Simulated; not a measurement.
# Zr2F2I2, PBE: a self-consistent calculation at fixed positions

Program: an electronic-structure code (development build), plane waves with its own PAW datasets. The cell is a known structure type with other elements put in, then strained and with its atoms displaced. It was generated, and needn't be a real material.

## Input

Lengths are in Å, energies in eV and positions fractional. Keys for the starting density, mixing and convergence are left out.

```yaml
crystal:
  lattice:
    - [3.854646, -0.046679, 0.038361]
    - [-0.046679, 3.85133, -0.016396]
    - [0.08448, -0.036107, 8.491106]
  atoms:
    - { symbol: Zr, position: [0.987583, 0.51583, 0.13622] }
    - { symbol: Zr, position: [0.51977, 0.001059, 0.869794] }
    - { symbol: F, position: [0.992118, 0.992271, 0.999108] }
    - { symbol: F, position: [0.493098, 0.476275, 0.997213] }
    - { symbol: I, position: [0.985914, 0.4961, 0.664022] }
    - { symbol: I, position: [0.470892, 0.991574, 0.334905] }
kpoints:
  mp_grid: { grid: [5, 5, 2], shift: [0.0, 0.5, 0.5] }
magnetization:
  spin_polarized: false
scf:
  occupations: { method: fermi_dirac, width: 0.0335 }
  lower_state_search: "off"
hamiltonian:
  pseudopotentials: { kind: paw }
  xc: pbe
basis:
  ecutwfc: 420
```

## Result

- Free energy: -25011.7776 eV per cell, -4168.6296 eV per atom (its zero depends on the PAW datasets)
- Energy extrapolated to zero smearing: -25011.7679 eV per cell
- Valence electrons: 72
- k-points at the start of the run: 25
- Spin: not polarised

Electrons near each atom are the smooth valence density's integral over a sphere (radii in Å: Zr 1.40, F 0.96, I 1.40). The spheres may overlap, only waves up to 11 Å⁻¹ are summed, and the values aren't ionic charges.

| Atom | Electrons |
|---|---|
| Zr 1 | 10.06 |
| Zr 2 | 10.12 |
| F 3 | 6.80 |
| F 4 | 6.80 |
| I 5 | 15.09 |
| I 6 | 15.09 |

Long-wave Fourier components of the smooth valence density, as its integral over the cell times exp(-iG·r), in electrons:

| h k l | d, Å | Re | Im |
|---|---|---|---|
| 0 0 1 | 8.490 | 11.7 | -0.18 |
| 0 0 2 | 4.245 | -1.77 | 0.25 |
| 1 0 0 | 3.853 | 0.19 | 0.46 |
| 0 1 0 | 3.850 | 0.07 | 0.47 |
| 1 0 1 | 3.535 | -3.23 | 10.6 |
| 0 1 -1 | 3.517 | -1.01 | 9.03 |
| 0 1 1 | 3.496 | 1.72 | -9.63 |
| 1 0 -1 | 3.483 | 2.57 | -7.51 |
| 1 0 2 | 2.881 | 1.65 | -27.7 |
| 0 1 -2 | 2.864 | 0.39 | -28.6 |
| 0 1 2 | 2.840 | 0.35 | 26.9 |
| 0 0 3 | 2.830 | 20.8 | 1.05 |
| 1 0 -2 | 2.825 | -2.36 | 27.9 |
| 1 -1 0 | 2.757 | -19.2 | -2.68 |

This state isn't known to be the ground state.
